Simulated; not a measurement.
# SC2N2H6F2, PBE: a self-consistent calculation at fixed positions

Program: an electronic-structure code (development build), plane waves with its own PAW datasets. The system is an isolated atom, molecule or cluster in a periodic box.

## Input

Lengths are in Å, energies in eV and positions fractional. Keys for the starting density, mixing and convergence are left out.

```yaml
crystal:
  lattice:
    - [12.382175, 0.0, 0.0]
    - [0.0, 13.025113, 0.0]
    - [0.0, 0.0, 13.285002]
  atoms:
    - { symbol: S, position: [0.371167022, 0.397889407, 0.590119207] }
    - { symbol: C, position: [0.464008621, 0.504504903, 0.579184354] }
    - { symbol: "N", position: [0.512124921, 0.519000674, 0.482712132] }
    - { symbol: "N", position: [0.59327749, 0.593870337, 0.494320865] }
    - { symbol: C, position: [0.436349654, 0.550865676, 0.400914235] }
    - { symbol: H, position: [0.405648454, 0.352111408, 0.499592769] }
    - { symbol: F, position: [0.410413354, 0.589457449, 0.601416767] }
    - { symbol: F, position: [0.534952799, 0.495291661, 0.654776798] }
    - { symbol: H, position: [0.554314879, 0.647888592, 0.505580262] }
    - { symbol: H, position: [0.6296054, 0.605550535, 0.425057983] }
    - { symbol: H, position: [0.390429144, 0.613522872, 0.433622523] }
    - { symbol: H, position: [0.476076444, 0.56947546, 0.345223202] }
    - { symbol: H, position: [0.3703946, 0.503152652, 0.396975678] }
kpoints:
  mp_grid: { grid: [1, 1, 1], shift: [0.0, 0.0, 0.0] }
magnetization:
  spin_polarized: false
scf:
  occupations: { method: fermi_dirac }
  lower_state_search: "off"
hamiltonian:
  pseudopotentials: { kind: paw }
  xc: pbe
basis:
  ecutwfc: 420
```

## Result

- Free energy: -3880.3432 eV per cell, -298.4879 eV per atom (its zero depends on the PAW datasets)
- Energy extrapolated to zero smearing: -3880.3432 eV per cell
- Valence electrons: 44
- k-points at the start of the run: 1
- Spin: not polarised

Electrons near each atom are the smooth valence density's integral over a sphere (radii in Å: S 1.32, C 1.06, N 1.02, H 0.66, F 0.96). The spheres may overlap, only waves up to 11 Å⁻¹ are summed, and the values aren't ionic charges.

| Atom | Electrons |
|---|---|
| S 1 | 5.62 |
| C 2 | 5.53 |
| N 3 | 5.61 |
| N 4 | 5.69 |
| C 5 | 4.93 |
| H 6 | 0.70 |
| F 7 | 6.91 |
| F 8 | 6.86 |
| H 9 | 1.33 |
| H 10 | 0.94 |
| H 11 | 0.89 |
| H 12 | 1.12 |
| H 13 | 0.96 |

Long-wave Fourier components of the smooth valence density, as its integral over the cell times exp(-iG·r), in electrons:

| h k l | d, Å | Re | Im |
|---|---|---|---|
| 0 0 1 | 13.285 | -35.6 | 9.82 |
| 0 1 0 | 13.025 | -38.4 | 6.26 |
| 1 0 0 | 12.382 | -37.4 | -6.51 |
| 0 1 1 | 9.301 | 32.1 | -14.3 |
| 0 1 -1 | 9.301 | 29.4 | 3.10 |
| 1 0 1 | 9.058 | 32.3 | -3.35 |
| 1 0 -1 | 9.058 | 27.9 | 13.4 |
| 1 1 0 | 8.974 | 31.0 | -0.68 |
| 1 -1 0 | 8.974 | 34.9 | 11.1 |
| 1 1 1 | 7.436 | -26.6 | 8.37 |
| 1 1 -1 | 7.436 | -22.0 | -6.10 |
| 1 -1 1 | 7.436 | -28.9 | -1.37 |
| 1 -1 -1 | 7.436 | -27.8 | -17.1 |
| 0 0 2 | 6.643 | 16.6 | -12.4 |

This state isn't known to be the ground state.
